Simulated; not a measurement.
# CoO2H2N, r2SCAN +U with spin-orbit coupling: a self-consistent calculation at fixed positions

Program: an electronic-structure code (development build), plane waves with its own PAW datasets. The cell is a crystal's, with a point defect. It was generated, and needn't be a real material.

## Input

Lengths are in Å, energies in eV and positions fractional. Keys for the starting density, mixing and convergence are left out.

```yaml
crystal:
  lattice:
    - [3.310907, -0.07727, 0.111836]
    - [-1.722371, 2.863356, -0.079752]
    - [0.163331, -0.040193, 5.005997]
  atoms:
    - { symbol: Co, position: [0.998748, 0.00101, 0.996325], spin: 3, spin_axis: [0.03261, -0.00802, 0.99944] }
    - { symbol: O, position: [0.33753, 0.678405, 0.221252] }
    - { symbol: O, position: [0.68103, 0.340091, 0.774196] }
    - { symbol: H, position: [0.312252, 0.652353, 0.451783] }
    - { symbol: H, position: [0.686295, 0.353871, 0.583471] }
    - { symbol: "N", position: [0.07497, 0.93283, 0.486672] }
kpoints:
  mp_grid: { grid: [6, 6, 4], shift: [0.0, 0.5, 0.5] }
magnetization:
  noncollinear: true
  spin_orbit: true
scf:
  occupations: { method: fermi_dirac, width: 0.0179 }
hamiltonian:
  pseudopotentials: { kind: paw_fr }
  xc: r2scan
  hubbard:
    projectors: all-electron-ortho-atomic
    sites: [{ species: Co, l: d, u_eff: 4.22 }]
basis:
  ecutwfc: 500
```

## Result

- Free energy: -6675.9809 eV per cell, -1112.6635 eV per atom (its zero depends on the PAW datasets)
- Energy extrapolated to zero smearing: -6675.9809 eV per cell
- Valence electrons: 36
- k-points at the start of the run: 144
- Spin: spinor wavefunctions
- Total spin moment of the cell: about (0.0, 0.0, 0.0) μB

Electrons near each atom are the smooth valence density's integral over a sphere (radii in Å: Co 1.39, O 0.95, H 0.66, N 1.02). The spheres may overlap, only waves up to 11 Å⁻¹ are summed, and the values aren't ionic charges. The spin moments are the program's own, under a smooth weight round each atom that overlaps its neighbours', so an atom can show some of a neighbour's spin and they needn't add up to the total.

| Atom | Electrons | Spin moment (x, y, z), μB |
|---|---|---|
| Co 1 | 16.05 | 0.08, -0.02, 2.56 |
| O 2 | 5.70 | -0.01, 0.00, -0.37 |
| O 3 | 5.87 | -0.01, 0.00, -0.16 |
| H 4 | 0.72 | -0.02, 0.01, -0.68 |
| H 5 | 1.10 | -0.02, 0.00, -0.56 |
| N 6 | 4.41 | -0.06, 0.01, -1.91 |

Eigenvalues of the Hubbard occupation matrices (spin and orbital together):

- Co 1 3d: 0.05 0.08 0.11 0.99 0.99 0.99 1.00 1.00 1.00 1.00

Long-wave Fourier components of the smooth valence density, as its integral over the cell times exp(-iG·r), in electrons:

| h k l | d, Å | Re | Im |
|---|---|---|---|
| 0 0 1 | 4.997 | 11.0 | 0.20 |
| 1 -1 0 | 2.910 | 8.99 | -2.31 |
| 0 1 0 | 2.822 | 10.1 | 1.37 |
| 1 0 0 | 2.795 | 10.3 | -0.98 |
| 1 -1 1 | 2.589 | 16.2 | 2.47 |
| 0 0 2 | 2.499 | 6.97 | 0.61 |
| 1 0 1 | 2.491 | 1.30 | 1.67 |
| 0 1 -1 | 2.472 | 1.51 | -0.65 |
| 1 -1 -1 | 2.446 | 2.64 | 2.23 |
| 0 1 1 | 2.443 | 15.4 | -1.44 |
| 1 0 -1 | 2.390 | 15.2 | 0.81 |
| 1 -1 2 | 1.960 | 14.9 | -0.43 |
| 1 0 2 | 1.909 | 12.3 | -0.19 |
| 0 1 -2 | 1.884 | 12.1 | -0.03 |

This state isn't known to be the ground state.
